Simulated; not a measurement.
# Zn2Ba4O8, r2SCAN: a self-consistent calculation at fixed positions

Program: an electronic-structure code (development build), plane waves with its own PAW datasets. The cell is a known structure type with other elements put in, at an estimated volume. It was generated, and needn't be a real material.

## Input

Lengths are in Å, energies in eV and positions fractional. Keys for the starting density, mixing and convergence are left out.

```yaml
crystal:
  lattice:
    - [0.0, 4.934735, 4.934735]
    - [4.934735, 0.0, 4.934735]
    - [4.934735, 4.934735, 0.0]
  atoms:
    - { symbol: Zn, position: [0.0, 0.0, 0.0] }
    - { symbol: Zn, position: [0.25, 0.25, 0.25] }
    - { symbol: Ba, position: [0.625, 0.625, 0.625] }
    - { symbol: Ba, position: [0.125, 0.625, 0.625] }
    - { symbol: Ba, position: [0.625, 0.625, 0.125] }
    - { symbol: Ba, position: [0.625, 0.125, 0.625] }
    - { symbol: O, position: [0.375, 0.375, 0.375] }
    - { symbol: O, position: [0.375, 0.875, 0.875] }
    - { symbol: O, position: [0.375, 0.375, 0.875] }
    - { symbol: O, position: [0.875, 0.375, 0.875] }
    - { symbol: O, position: [0.875, 0.375, 0.375] }
    - { symbol: O, position: [0.875, 0.875, 0.875] }
    - { symbol: O, position: [0.375, 0.875, 0.375] }
    - { symbol: O, position: [0.875, 0.875, 0.375] }
kpoints:
  mp_grid: { grid: [3, 3, 3], shift: [0.0, 0.0, 0.0] }
magnetization:
  spin_polarized: false
scf:
  occupations: { method: tetrahedron }
  lower_state_search: "off"
hamiltonian:
  pseudopotentials: { kind: paw }
  xc: r2scan
basis:
  ecutwfc: 500
```

## Result

- Free energy: -35056.8319 eV per cell, -2504.0594 eV per atom (its zero depends on the PAW datasets)
- Valence electrons: 112
- k-points at the start of the run: 4
- Spin: not polarised

Electrons near each atom are the smooth valence density's integral over a sphere (radii in Å: Zn 1.40, Ba 1.40, O 0.95). The spheres may overlap, only waves up to 11 Å⁻¹ are summed, and the values aren't ionic charges.

| Atom | Electrons |
|---|---|
| Zn 1 | 11.05 |
| Zn 2 | 11.05 |
| Ba 3 | 7.55 |
| Ba 4 | 7.55 |
| Ba 5 | 7.55 |
| Ba 6 | 7.55 |
| O 7 | 5.59 |
| O 8 | 5.59 |
| O 9 | 5.59 |
| O 10 | 5.59 |
| O 11 | 5.59 |
| O 12 | 5.59 |
| O 13 | 5.59 |
| O 14 | 5.59 |

Long-wave Fourier components of the smooth valence density, as its integral over the cell times exp(-iG·r), in electrons:

| h k l | d, Å | Re | Im |
|---|---|---|---|
| 0 0 1 | 5.698 | 0.48 | -0.48 |
| 0 1 0 | 5.698 | 0.48 | -0.48 |
| 1 0 0 | 5.698 | 0.48 | -0.48 |
| 1 1 1 | 5.698 | 0.48 | 0.48 |
| 0 1 -1 | 3.489 | 17.9 | 0.00 |
| 1 0 -1 | 3.489 | 17.9 | 0.00 |
| 1 1 2 | 3.489 | 17.9 | 0.00 |
| 1 -1 0 | 3.489 | 17.9 | 0.00 |
| 1 2 1 | 3.489 | 17.9 | 0.00 |
| 2 1 1 | 3.489 | 17.9 | 0.00 |
| 0 1 2 | 2.976 | 13.2 | 13.2 |
| 0 2 1 | 2.976 | 13.2 | 13.2 |
| 1 0 2 | 2.976 | 13.2 | 13.2 |
| 1 1 -1 | 2.976 | 13.2 | -13.2 |

This state isn't known to be the ground state.
